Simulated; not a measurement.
# CsF6Nb, r2SCAN with spin-orbit coupling: a self-consistent calculation at fixed positions

Program: an electronic-structure code (development build), plane waves with its own PAW datasets. The cell is strained, with displaced atoms. It was generated, and needn't be a real material.

## Input

Lengths are in Å, energies in eV and positions fractional. Keys for the starting density, mixing and convergence are left out.

```yaml
crystal:
  lattice:
    - [3.991782, 2.382755, 2.737109]
    - [-3.904887, 2.240271, 2.730413]
    - [-0.079947, -4.575011, 2.693687]
  atoms:
    - { symbol: Cs, position: [0.996508, 0.966356, 0.976725] }
    - { symbol: F, position: [0.201521, 0.581175, 0.286412] }
    - { symbol: F, position: [0.319869, 0.179722, 0.523708] }
    - { symbol: F, position: [0.593374, 0.317001, 0.205484] }
    - { symbol: F, position: [0.780328, 0.395967, 0.694718] }
    - { symbol: F, position: [0.696954, 0.802378, 0.42598] }
    - { symbol: F, position: [0.425262, 0.683148, 0.790121] }
    - { symbol: Nb, position: [0.465824, 0.505612, 0.507777], spin: 1, spin_axis: [-0.01506, -0.86163, 0.50731] }
kpoints:
  mp_grid: { grid: [4, 4, 4], shift: [0.5, 0.5, 0.0] }
magnetization:
  noncollinear: true
  spin_orbit: true
scf:
  occupations: { method: fermi_dirac }
hamiltonian:
  pseudopotentials: { kind: paw_fr }
  xc: r2scan
basis:
  ecutwfc: 500
```

## Result

- Free energy: -15098.5746 eV per cell, -1887.3218 eV per atom (its zero depends on the PAW datasets)
- Energy extrapolated to zero smearing: -15098.5746 eV per cell
- Valence electrons: 64
- k-points at the start of the run: 64
- Spin: spinor wavefunctions, with every site's spin moment under 0.01 μB

Electrons near each atom are the smooth valence density's integral over a sphere (radii in Å: Cs 1.40, F 0.96, Nb 1.40). The spheres may overlap, only waves up to 11 Å⁻¹ are summed, and the values aren't ionic charges.

| Atom | Electrons |
|---|---|
| Cs 1 | 6.68 |
| F 2 | 6.79 |
| F 3 | 6.79 |
| F 4 | 6.72 |
| F 5 | 6.73 |
| F 6 | 6.72 |
| F 7 | 6.85 |
| Nb 8 | 12.58 |

Long-wave Fourier components of the smooth valence density, as the integral over the cell of the density times exp(-iG·r), in electrons:

| h k l | d, Å | Re | Im |
|---|---|---|---|
| 1 0 0 | 5.312 | -16.5 | -0.55 |
| 0 0 1 | 5.231 | -16.3 | -0.91 |
| 0 1 0 | 5.210 | -15.1 | 0.96 |
| 1 0 -1 | 4.030 | 15.5 | 1.78 |
| 1 -1 0 | 3.946 | 10.8 | 0.24 |
| 0 1 -1 | 3.906 | 10.8 | 0.96 |
| 1 1 0 | 3.528 | 12.9 | 2.14 |
| 0 1 1 | 3.509 | 7.55 | 1.53 |
| 1 0 1 | 3.484 | 10.0 | 1.23 |
| 1 -1 -1 | 3.191 | -7.64 | -0.93 |
| 1 1 -1 | 3.184 | -7.93 | -3.42 |
| 1 -1 1 | 3.111 | -10.1 | -0.94 |
| 1 1 1 | 2.720 | 22.5 | 2.92 |
| 2 0 0 | 2.656 | -3.79 | 1.63 |

This state isn't known to be the ground state.
